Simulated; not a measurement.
# O8Cd2Ga2, a composed functional: a self-consistent calculation at fixed positions

Program: an electronic-structure code (development build), plane waves with its own PAW datasets. The cell is a known structure type with other elements put in, then strained and with its atoms displaced. It was generated, and needn't be a real material.

## Input

Lengths are in Å, energies in eV and positions fractional. Keys for the starting density, mixing and convergence are left out.

```yaml
crystal:
  lattice:
    - [-0.023021, 5.294414, -0.0821]
    - [5.094552, -0.023021, 0.008096]
    - [2.527004, 2.724546, -5.729778]
  atoms:
    - { symbol: O, position: [0.266303, 0.363963, 0.805965] }
    - { symbol: O, position: [0.055063, 0.158172, 0.296666] }
    - { symbol: O, position: [0.905558, 0.823296, 0.817199] }
    - { symbol: O, position: [0.580473, 0.476241, 0.318865] }
    - { symbol: O, position: [0.505494, 0.943946, 0.689656] }
    - { symbol: O, position: [0.618411, 0.055278, 0.180927] }
    - { symbol: O, position: [0.783101, 0.427077, 0.745833] }
    - { symbol: O, position: [0.134761, 0.742803, 0.219304] }
    - { symbol: Cd, position: [0.490078, 0.46901, 0.982811] }
    - { symbol: Cd, position: [0.282955, 0.714562, 0.529837] }
    - { symbol: Ga, position: [0.00294, 0.940831, 0.010313] }
    - { symbol: Ga, position: [0.722655, 0.288609, 0.504625] }
kpoints:
  mp_grid: { grid: [4, 4, 3], shift: [0.5, 0.5, 0.5] }
magnetization:
  spin_polarized: false
scf:
  occupations: { method: fermi_dirac }
  lower_state_search: "off"
hamiltonian:
  pseudopotentials: { kind: paw }
  xc: { exchange: r2scan, correlation: pbe }
basis:
  ecutwfc: 500
```

## Result

- Free energy: -28646.0862 eV per cell, -2387.1739 eV per atom (its zero depends on the PAW datasets)
- Energy extrapolated to zero smearing: -28645.8407 eV per cell
- Valence electrons: 114
- k-points at the start of the run: 24
- Spin: not polarised

Electrons near each atom are the smooth valence density's integral over a sphere (radii in Å: O 0.95, Cd 1.40, Ga 1.40). The spheres may overlap, only waves up to 11 Å⁻¹ are summed, and the values aren't ionic charges.

| Atom | Electrons |
|---|---|
| O 1 | 5.57 |
| O 2 | 5.40 |
| O 3 | 5.50 |
| O 4 | 5.61 |
| O 5 | 5.58 |
| O 6 | 5.43 |
| O 7 | 5.61 |
| O 8 | 5.51 |
| Cd 9 | 18.98 |
| Cd 10 | 18.65 |
| Ga 11 | 12.47 |
| Ga 12 | 13.04 |

Long-wave Fourier components of the smooth valence density, as its integral over the cell times exp(-iG·r), in electrons:

| h k l | d, Å | Re | Im |
|---|---|---|---|
| 0 0 1 | 5.691 | 1.61 | 4.90 |
| 1 0 1 | 4.857 | 2.29 | -0.43 |
| 1 0 0 | 4.743 | -11.5 | -3.36 |
| 0 1 0 | 4.655 | -10.9 | 4.91 |
| 0 1 1 | 4.645 | -2.00 | -9.55 |
| 1 -1 0 | 3.687 | 1.46 | -6.28 |
| 1 1 1 | 3.654 | -3.96 | 6.52 |
| 1 0 2 | 3.130 | -12.6 | -2.99 |
| 1 -1 1 | 3.128 | 41.5 | -7.96 |
| 1 1 2 | 3.102 | 43.5 | 6.00 |
| 1 -1 -1 | 3.061 | 42.1 | -6.33 |
| 1 1 0 | 3.048 | 43.6 | 9.30 |
| 0 1 -1 | 3.047 | 4.37 | 3.44 |
| 1 0 -1 | 3.039 | 2.90 | 5.85 |

This state isn't known to be the ground state.
